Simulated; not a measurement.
# CsZn4As2P, r2SCAN: a self-consistent calculation at fixed positions

Program: an electronic-structure code (development build), plane waves with its own PAW datasets. The cell is a crystal's, with a point defect. It was generated, and needn't be a real material.

## Input

Lengths are in Å, energies in eV and positions fractional. Keys for the starting density, mixing and convergence are left out.

```yaml
crystal:
  lattice:
    - [3.927609, 0.005233, -0.012361]
    - [0.005233, 4.035081, -0.031833]
    - [-0.031268, -0.080525, 10.138927]
  atoms:
    - { symbol: Cs, position: [0.016002, 0.963629, 0.505376] }
    - { symbol: Zn, position: [0.042574, 0.5117, 0.16332] }
    - { symbol: Zn, position: [0.505463, 0.97231, 0.165218] }
    - { symbol: Zn, position: [0.992625, 0.485513, 0.834953] }
    - { symbol: Zn, position: [0.502078, 0.987077, 0.842283] }
    - { symbol: As, position: [0.462191, 0.530707, 0.278045] }
    - { symbol: As, position: [0.521076, 0.48821, 0.699201] }
    - { symbol: P, position: [0.026064, 0.020244, 0.998005] }
kpoints:
  mp_grid: { grid: [5, 5, 2], shift: [0.5, 0.5, 0.0] }
magnetization:
  spin_polarized: false
scf:
  occupations: { method: fermi_dirac, width: 0.1482 }
  lower_state_search: "off"
hamiltonian:
  pseudopotentials: { kind: paw }
  xc: r2scan
basis:
  ecutwfc: 500
```

## Result

- Free energy: -29478.2620 eV per cell, -3684.7828 eV per atom (its zero depends on the PAW datasets)
- Energy extrapolated to zero smearing: -29478.2569 eV per cell
- Valence electrons: 92
- k-points at the start of the run: 26
- Spin: not polarised

Electrons near each atom are the smooth valence density's integral over a sphere (radii in Å: Cs 1.40, Zn 1.40, As 1.40, P 1.39). The spheres may overlap, only waves up to 11 Å⁻¹ are summed, and the values aren't ionic charges.

| Atom | Electrons |
|---|---|
| Cs 1 | 6.70 |
| Zn 2 | 11.78 |
| Zn 3 | 11.60 |
| Zn 4 | 11.42 |
| Zn 5 | 11.36 |
| As 6 | 14.80 |
| As 7 | 14.33 |
| P 8 | 4.68 |

Long-wave Fourier components of the smooth valence density, as its integral over the cell times exp(-iG·r), in electrons:

| h k l | d, Å | Re | Im |
|---|---|---|---|
| 0 0 1 | 10.138 | 13.5 | -0.37 |
| 0 0 2 | 5.069 | -32.0 | -3.20 |
| 0 1 0 | 4.035 | -16.3 | 4.40 |
| 1 0 0 | 3.928 | -16.2 | -3.78 |
| 0 1 -1 | 3.769 | -0.78 | -0.53 |
| 0 1 1 | 3.728 | 9.34 | -0.03 |
| 1 0 -1 | 3.670 | 9.84 | -1.77 |
| 1 0 1 | 3.655 | -2.90 | 0.08 |
| 0 0 3 | 3.379 | -22.5 | 4.54 |
| 0 1 -2 | 3.181 | 23.2 | -4.80 |
| 0 1 2 | 3.133 | 24.5 | 1.31 |
| 1 0 -2 | 3.114 | 23.0 | -1.04 |
| 1 0 2 | 3.095 | 21.7 | 3.52 |
| 1 1 0 | 2.818 | -8.41 | -0.36 |

This state isn't known to be the ground state.
